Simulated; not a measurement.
# PdMn3N, a composed functional: a self-consistent calculation at fixed positions

Program: an electronic-structure code (development build), plane waves with its own PAW datasets. The cell matches entry 1009045 of the Crystallography Open Database, at 1.031 times its volume per atom.

## Input

Lengths are in Å, energies in eV and positions fractional. Keys for the starting density, mixing and convergence are left out.

```yaml
crystal:
  lattice:
    - [4.01987034, 0.0, 0.0]
    - [0.0, 4.01987034, 0.0]
    - [0.0, 0.0, 4.01987034]
  atoms:
    - { symbol: Pd, position: [0.0, 0.0, 0.0], spin: 1.0 }
    - { symbol: Mn, position: [0.0, 0.5, 0.5], spin: -4.5 }
    - { symbol: Mn, position: [0.5, 0.0, 0.5], spin: 4.5 }
    - { symbol: Mn, position: [0.5, 0.5, 0.0], spin: -4.5 }
    - { symbol: "N", position: [0.5, 0.5, 0.5] }
kpoints:
  mp_grid: { grid: [5, 5, 5], shift: [0, 0, 0] }
magnetization:
  spin_polarized: true
scf:
  occupations: { method: fermi_dirac }
hamiltonian:
  pseudopotentials: { kind: paw }
  xc:
    exchange: pbe
    correlation: pbe
    exx: { coeff: 0.451, omega: 0.106 }
basis:
  ecutwfc: 420
```

## Result

- Free energy: -19058.3769 eV per cell, -3811.6754 eV per atom (its zero depends on the PAW datasets)
- Energy extrapolated to zero smearing: -19058.3684 eV per cell
- Valence electrons: 68
- k-points at the start of the run: 18
- Spin: collinear
- Total spin moment of the cell: about -4.5 μB

Electrons near each atom are the smooth valence density's integral over a sphere (radii in Å: Pd 1.40, Mn 1.40, N 1.02). The spheres may overlap, only waves up to 11 Å⁻¹ are summed, and the values aren't ionic charges. The spin moments are the program's own, from other spheres that don't overlap.

| Atom | Electrons | Spin moment, μB |
|---|---|---|
| Pd 1 | 17.49 | -0.11 |
| Mn 2 | 14.51 | -3.85 |
| Mn 3 | 14.53 | 3.81 |
| Mn 4 | 14.51 | -3.85 |
| N 5 | 5.18 | 0.07 |

Long-wave Fourier components of the smooth valence density, as its integral over the cell times exp(-iG·r), in electrons:

| h k l | d, Å | Re | Im |
|---|---|---|---|
| 0 0 1 | 4.020 | -1.91 | 0.00 |
| 0 1 0 | 4.020 | -1.86 | 0.00 |
| 1 0 0 | 4.020 | -1.91 | 0.00 |
| 0 1 1 | 2.842 | 4.53 | 0.00 |
| 0 1 -1 | 2.842 | 4.53 | 0.00 |
| 1 0 1 | 2.842 | 4.53 | 0.00 |
| 1 0 -1 | 2.842 | 4.53 | 0.00 |
| 1 1 0 | 2.842 | 4.53 | 0.00 |
| 1 -1 0 | 2.842 | 4.53 | 0.00 |
| 1 1 1 | 2.321 | 32.2 | 0.00 |
| 1 1 -1 | 2.321 | 32.2 | 0.00 |
| 1 -1 1 | 2.321 | 32.2 | 0.00 |
| 1 -1 -1 | 2.321 | 32.2 | 0.00 |
| 0 0 2 | 2.010 | 32.4 | 0.00 |

This state isn't known to be the ground state.
